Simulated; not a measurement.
# Na2Fe2F6, PBE: a self-consistent calculation at fixed positions

Program: an electronic-structure code (development build), plane waves with its own PAW datasets. The cell is strained, with displaced atoms. It was generated, and needn't be a real material.

## Input

Lengths are in Å, energies in eV and positions fractional. Keys for the starting density, mixing and convergence are left out.

```yaml
crystal:
  lattice:
    - [3.075142, 0.004234, -0.001968]
    - [1.530684, -5.022412, 0.013866]
    - [0.004679, 0.021699, -7.269153]
  atoms:
    - { symbol: Na, position: [0.745389, 0.519842, 0.752078] }
    - { symbol: Na, position: [0.255978, 0.482776, 0.248929] }
    - { symbol: Fe, position: [0.991115, 0.995857, 0.999063] }
    - { symbol: Fe, position: [0.011795, 0.004563, 0.502392] }
    - { symbol: F, position: [0.074966, 0.832715, 0.757646] }
    - { symbol: F, position: [0.909156, 0.16586, 0.245698] }
    - { symbol: F, position: [0.625961, 0.735935, 0.056267] }
    - { symbol: F, position: [0.381652, 0.249321, 0.554288] }
    - { symbol: F, position: [0.379557, 0.25756, 0.940335] }
    - { symbol: F, position: [0.625916, 0.744096, 0.443466] }
kpoints:
  mp_grid: { grid: [6, 4, 3], shift: [0.5, 0.5, 0.5] }
magnetization:
  spin_polarized: false
scf:
  occupations: { method: fermi_dirac }
  lower_state_search: "off"
hamiltonian:
  pseudopotentials: { kind: paw }
  xc: pbe
basis:
  ecutwfc: 420
```

## Result

- Free energy: -16786.7862 eV per cell, -1678.6786 eV per atom (its zero depends on the PAW datasets)
- Energy extrapolated to zero smearing: -16786.7473 eV per cell
- Valence electrons: 92
- k-points at the start of the run: 36
- Spin: not polarised

Electrons near each atom are the smooth valence density's integral over a sphere (radii in Å: Na 1.40, Fe 1.40, F 0.96). The spheres may overlap, only waves up to 11 Å⁻¹ are summed, and the values aren't ionic charges.

| Atom | Electrons |
|---|---|
| Na 1 | 8.42 |
| Na 2 | 8.41 |
| Fe 3 | 15.88 |
| Fe 4 | 15.80 |
| F 5 | 6.74 |
| F 6 | 6.73 |
| F 7 | 6.70 |
| F 8 | 6.72 |
| F 9 | 6.70 |
| F 10 | 6.70 |

Long-wave Fourier components of the smooth valence density, as its integral over the cell times exp(-iG·r), in electrons:

| h k l | d, Å | Re | Im |
|---|---|---|---|
| 0 0 1 | 7.269 | 0.61 | 0.34 |
| 0 1 0 | 5.024 | 17.6 | 0.10 |
| 0 1 -1 | 4.145 | 3.31 | 0.48 |
| 0 1 1 | 4.122 | -4.34 | 1.30 |
| 0 0 2 | 3.635 | 16.7 | 0.44 |
| 0 1 -2 | 2.953 | 30.0 | 0.09 |
| 1 0 0 | 2.943 | 15.8 | 0.59 |
| 1 1 0 | 2.938 | 16.2 | 0.28 |
| 0 1 2 | 2.937 | 28.9 | -0.29 |
| 1 0 1 | 2.731 | -2.17 | 1.82 |
| 1 0 -1 | 2.725 | 3.02 | 1.00 |
| 1 1 -1 | 2.725 | -1.47 | 2.19 |
| 1 1 1 | 2.724 | 2.87 | 1.71 |
| 0 2 0 | 2.512 | 7.94 | -1.10 |

This state isn't known to be the ground state.
